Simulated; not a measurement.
# B4Sc2, a composed functional: a self-consistent calculation at fixed positions

Program: an electronic-structure code (development build), plane waves with its own PAW datasets. The cell is a known structure type with other elements put in, at an estimated volume. It was generated, and needn't be a real material.

## Input

Lengths are in Å, energies in eV and positions fractional. Keys for the starting density, mixing and convergence are left out.

```yaml
crystal:
  lattice:
    - [0.0, 3.330855, 0.0]
    - [3.330855, 0.0, 0.0]
    - [1.665428, 1.665428, -5.495212]
  atoms:
    - { symbol: B, position: [0.4167, 0.4167, 0.1666] }
    - { symbol: B, position: [0.1667, 0.6667, 0.6666] }
    - { symbol: B, position: [0.3333, 0.8333, 0.3334] }
    - { symbol: B, position: [0.5833, 0.5833, 0.8334] }
    - { symbol: Sc, position: [0.0, 0.0, 0.0] }
    - { symbol: Sc, position: [0.75, 0.25, 0.5] }
kpoints:
  mp_grid: { grid: [6, 6, 4], shift: [0.0, 0.0, 0.0] }
magnetization:
  spin_polarized: false
scf:
  occupations: { method: fermi_dirac }
  lower_state_search: "off"
hamiltonian:
  pseudopotentials: { kind: paw }
  xc: { exchange: r2scan, correlation: pbe }
basis:
  ecutwfc: 500
```

## Result

- Free energy: -4912.5737 eV per cell, -818.7623 eV per atom (its zero depends on the PAW datasets)
- Energy extrapolated to zero smearing: -4912.5412 eV per cell
- Valence electrons: 34
- k-points at the start of the run: 47
- Spin: not polarised

Electrons near each atom are the smooth valence density's integral over a sphere (radii in Å: B 1.15, Sc 1.40). The spheres may overlap, only waves up to 11 Å⁻¹ are summed, and the values aren't ionic charges.

| Atom | Electrons |
|---|---|
| B 1 | 3.09 |
| B 2 | 3.09 |
| B 3 | 3.09 |
| B 4 | 3.09 |
| Sc 5 | 9.89 |
| Sc 6 | 9.89 |

Long-wave Fourier components of the smooth valence density, as its integral over the cell times exp(-iG·r), in electrons:

| h k l | d, Å | Re | Im |
|---|---|---|---|
| 0 1 0 | 3.188 | 4.01 | -4.01 |
| 0 1 1 | 3.188 | 4.01 | 4.01 |
| 1 0 0 | 3.188 | 4.01 | 4.01 |
| 1 0 1 | 3.188 | 4.01 | -4.01 |
| 0 0 2 | 2.748 | 9.16 | 0.00 |
| 0 1 2 | 2.465 | 5.19 | -5.19 |
| 0 1 -1 | 2.465 | 5.19 | 5.19 |
| 1 0 2 | 2.465 | 5.19 | 5.19 |
| 1 0 -1 | 2.465 | 5.19 | -5.19 |
| 1 1 0 | 2.165 | 10.4 | 0.00 |
| 1 1 2 | 2.165 | 10.4 | 0.00 |
| 1 -1 1 | 2.165 | 10.4 | 0.00 |
| 1 -1 -1 | 2.165 | 10.4 | 0.00 |
| 0 1 3 | 1.835 | 4.07 | 4.07 |

This state isn't known to be the ground state.
